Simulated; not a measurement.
# MnNLi, PBE: a self-consistent calculation at fixed positions

Program: an electronic-structure code (development build), plane waves with its own PAW datasets. The cell is a known structure type with other elements put in, at an estimated volume. It was generated, and needn't be a real material.

## Input

Lengths are in Å, energies in eV and positions fractional. Keys for the starting density, mixing and convergence are left out.

```yaml
crystal:
  lattice:
    - [1.90998184, 3.30818203, 0.0]
    - [-1.90998184, 3.30818203, 0.0]
    - [0.0, 0.0, 3.59836894]
  atoms:
    - { symbol: Mn, position: [0.6667, 0.6666, 0.0], spin: 4.5, spin_axis: [1.0, 0.0, 0.0] }
    - { symbol: "N", position: [0.6667, 0.6666, 0.5] }
    - { symbol: Li, position: [0.0, 0.0, 0.5] }
kpoints:
  mp_grid: { grid: [5, 5, 5], shift: [0.0, 0.0, 0.0] }
magnetization:
  noncollinear: true
  spin_orbit: false
  spin_spiral: { q: [0.333333, 0.0, 0.0] }
scf:
  occupations: { method: fermi_dirac }
hamiltonian:
  pseudopotentials: { kind: paw }
  xc: pbe
basis:
  ecutwfc: 420
```

## Result

- Free energy: -4487.7177 eV per cell, -1495.9059 eV per atom (its zero depends on the PAW datasets)
- Energy extrapolated to zero smearing: -4487.6942 eV per cell
- Valence electrons: 23
- k-points at the start of the run: 39
- Spin: spinor wavefunctions

Electrons near each atom are the smooth valence density's integral over a sphere (radii in Å: Mn 1.40, N 1.02, Li 1.40). The spheres may overlap, only waves up to 11 Å⁻¹ are summed, and the values aren't ionic charges. The spin moments are the program's own, under a smooth weight round each atom that overlaps its neighbours', so an atom can show some of a neighbour's spin and they needn't add up to the total. Each is in the spiral's frame at its atom.

| Atom | Electrons | Spin moment (x, y, z), μB |
|---|---|---|
| Mn 1 | 14.96 | 2.94, 0.00, 0.00 |
| N 2 | 4.94 | 0.29, 0.00, 0.00 |
| Li 3 | 2.91 | -0.01, 0.00, 0.00 |

Long-wave Fourier components of the smooth valence density, as its integral over the cell times exp(-iG·r), in electrons:

| h k l | d, Å | Re | Im |
|---|---|---|---|
| 0 0 1 | 3.598 | 5.35 | 0.00 |
| 0 1 0 | 3.308 | -5.33 | 12.6 |
| 1 1 0 | 3.308 | -5.32 | -12.6 |
| 1 0 0 | 3.308 | -5.34 | 12.6 |
| 0 1 1 | 2.435 | -4.72 | 5.31 |
| 0 1 -1 | 2.435 | -4.72 | 5.31 |
| 1 0 1 | 2.435 | -4.72 | 5.35 |
| 1 0 -1 | 2.435 | -4.72 | 5.35 |
| 1 1 1 | 2.435 | -4.71 | -5.32 |
| 1 1 -1 | 2.435 | -4.71 | -5.32 |
| 1 -1 0 | 1.910 | 10.5 | 0.00 |
| 1 2 0 | 1.910 | 10.5 | 0.01 |
| 2 1 0 | 1.910 | 10.5 | 0.00 |
| 0 0 2 | 1.799 | 9.58 | 0.00 |

This state isn't known to be the ground state.
